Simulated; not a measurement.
# SbTm, r2SCAN: a self-consistent calculation at fixed positions

Program: an electronic-structure code (development build), plane waves with its own PAW datasets. The cell is strained, with displaced atoms. It was generated, and needn't be a real material.

## Input

Lengths are in Å, energies in eV and positions fractional. Keys for the starting density, mixing and convergence are left out.

```yaml
crystal:
  lattice:
    - [0.002702, 3.122726, 3.073921]
    - [3.114075, 0.00628, 3.070344]
    - [3.09733, 3.102403, 0.023025]
  atoms:
    - { symbol: Sb, position: [0.030597, 0.950325, 0.036609] }
    - { symbol: Tm, position: [0.495951, 0.459463, 0.487965] }
kpoints:
  mp_grid: { grid: [5, 5, 5], shift: [0.5, 0.0, 0.5] }
magnetization:
  spin_polarized: false
scf:
  occupations: { method: fermi_dirac }
  lower_state_search: standard
hamiltonian:
  pseudopotentials: { kind: paw }
  xc: r2scan
basis:
  ecutwfc: 500
```

## Result

- Free energy: -19423.1010 eV per cell, -9711.5505 eV per atom (its zero depends on the PAW datasets)
- Energy extrapolated to zero smearing: -19422.9409 eV per cell
- Valence electrons: 38
- k-points at the start of the run: 63
- Spin: not polarised

Electrons near each atom are the smooth valence density's integral over a sphere (radii in Å: Sb 1.40, Tm 1.40). The spheres may overlap, only waves up to 11 Å⁻¹ are summed, and the values aren't ionic charges.

| Atom | Electrons |
|---|---|
| Sb 1 | 13.31 |
| Tm 2 | 20.84 |

Long-wave Fourier components of the smooth valence density, as its integral over the cell times exp(-iG·r), in electrons:

| h k l | d, Å | Re | Im |
|---|---|---|---|
| 1 1 1 | 3.582 | -5.96 | -7.15 |
| 1 0 0 | 3.578 | -7.17 | -2.41 |
| 0 1 0 | 3.572 | -6.92 | -1.20 |
| 0 0 1 | 3.546 | -7.20 | -3.63 |
| 1 0 1 | 3.109 | 24.3 | -2.16 |
| 0 1 1 | 3.104 | 24.3 | 5.95 |
| 1 1 0 | 3.061 | 24.3 | 5.47 |
| 1 -1 0 | 2.202 | 18.1 | -6.02 |
| 1 1 2 | 2.192 | 17.6 | 3.14 |
| 2 1 1 | 2.191 | 17.9 | 2.79 |
| 1 2 1 | 2.186 | 16.7 | 8.54 |
| 1 0 -1 | 2.172 | 19.0 | -0.39 |
| 0 1 -1 | 2.172 | 17.8 | 5.53 |
| 2 0 1 | 1.878 | -6.50 | -4.45 |

This state isn't known to be the ground state.
